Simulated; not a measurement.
# SbTa2Na3O6, PBE: a self-consistent calculation at fixed positions

Program: an electronic-structure code (development build), plane waves with its own PAW datasets. The cell is a known structure type with other elements put in, at an estimated volume. It was generated, and needn't be a real material.

## Input

Lengths are in Å, energies in eV and positions fractional. Keys for the starting density, mixing and convergence are left out.

```yaml
crystal:
  lattice:
    - [2.769374, 4.784262, 0.0]
    - [2.769374, -4.784262, 0.0]
    - [1.874448, 0.0, -5.44831]
  atoms:
    - { symbol: Sb, position: [0.0, 0.0, 0.0] }
    - { symbol: Ta, position: [0.6664, 0.3336, 0.0] }
    - { symbol: Ta, position: [0.3336, 0.6664, 0.0] }
    - { symbol: Na, position: [0.5, 0.5, 0.5] }
    - { symbol: Na, position: [0.8328, 0.1672, 0.5] }
    - { symbol: Na, position: [0.1672, 0.8328, 0.5] }
    - { symbol: O, position: [0.6316, 0.943, 0.2094] }
    - { symbol: O, position: [0.057, 0.3684, 0.7906] }
    - { symbol: O, position: [0.3684, 0.057, 0.7906] }
    - { symbol: O, position: [0.943, 0.6316, 0.2094] }
    - { symbol: O, position: [0.7579, 0.7579, 0.8039] }
    - { symbol: O, position: [0.2421, 0.2421, 0.1961] }
kpoints:
  mp_grid: { grid: [4, 4, 4], shift: [0.0, 0.0, 0.0] }
magnetization:
  spin_polarized: false
scf:
  occupations: { method: fermi_dirac, width: 0.0311 }
  lower_state_search: "off"
hamiltonian:
  pseudopotentials: { kind: paw }
  xc: pbe
basis:
  ecutwfc: 420
```

## Result

- Free energy: -34214.3708 eV per cell, -2851.1976 eV per atom (its zero depends on the PAW datasets)
- Energy extrapolated to zero smearing: -34214.3648 eV per cell
- Valence electrons: 104
- k-points at the start of the run: 24
- Spin: not polarised

Electrons near each atom are the smooth valence density's integral over a sphere (radii in Å: Sb 1.40, Ta 1.40, Na 1.40, O 0.95). The spheres may overlap, only waves up to 11 Å⁻¹ are summed, and the values aren't ionic charges.

| Atom | Electrons |
|---|---|
| Sb 1 | 13.94 |
| Ta 2 | 11.35 |
| Ta 3 | 11.35 |
| Na 4 | 8.43 |
| Na 5 | 8.47 |
| Na 6 | 8.47 |
| O 7 | 5.73 |
| O 8 | 5.73 |
| O 9 | 5.73 |
| O 10 | 5.73 |
| O 11 | 5.76 |
| O 12 | 5.76 |

Long-wave Fourier components of the smooth valence density, as its integral over the cell times exp(-iG·r), in electrons:

| h k l | d, Å | Re | Im |
|---|---|---|---|
| 0 0 1 | 5.448 | 18.1 | 0.00 |
| 1 -1 0 | 4.784 | 4.58 | 0.00 |
| 0 1 0 | 4.594 | 5.22 | 0.00 |
| 1 0 0 | 4.594 | 5.22 | 0.00 |
| 0 1 1 | 4.143 | 4.05 | 0.00 |
| 1 0 1 | 4.143 | 4.05 | 0.00 |
| 1 -1 1 | 3.595 | 3.66 | 0.00 |
| 1 -1 -1 | 3.595 | 3.66 | 0.00 |
| 0 1 -1 | 3.103 | 1.99 | 0.00 |
| 1 0 -1 | 3.103 | 1.99 | 0.00 |
| 1 1 1 | 2.733 | 0.74 | 0.00 |
| 0 0 2 | 2.724 | 17.5 | 0.00 |
| 1 -2 0 | 2.724 | -2.69 | 0.00 |
| 2 -1 0 | 2.724 | -2.69 | 0.00 |

This state isn't known to be the ground state.
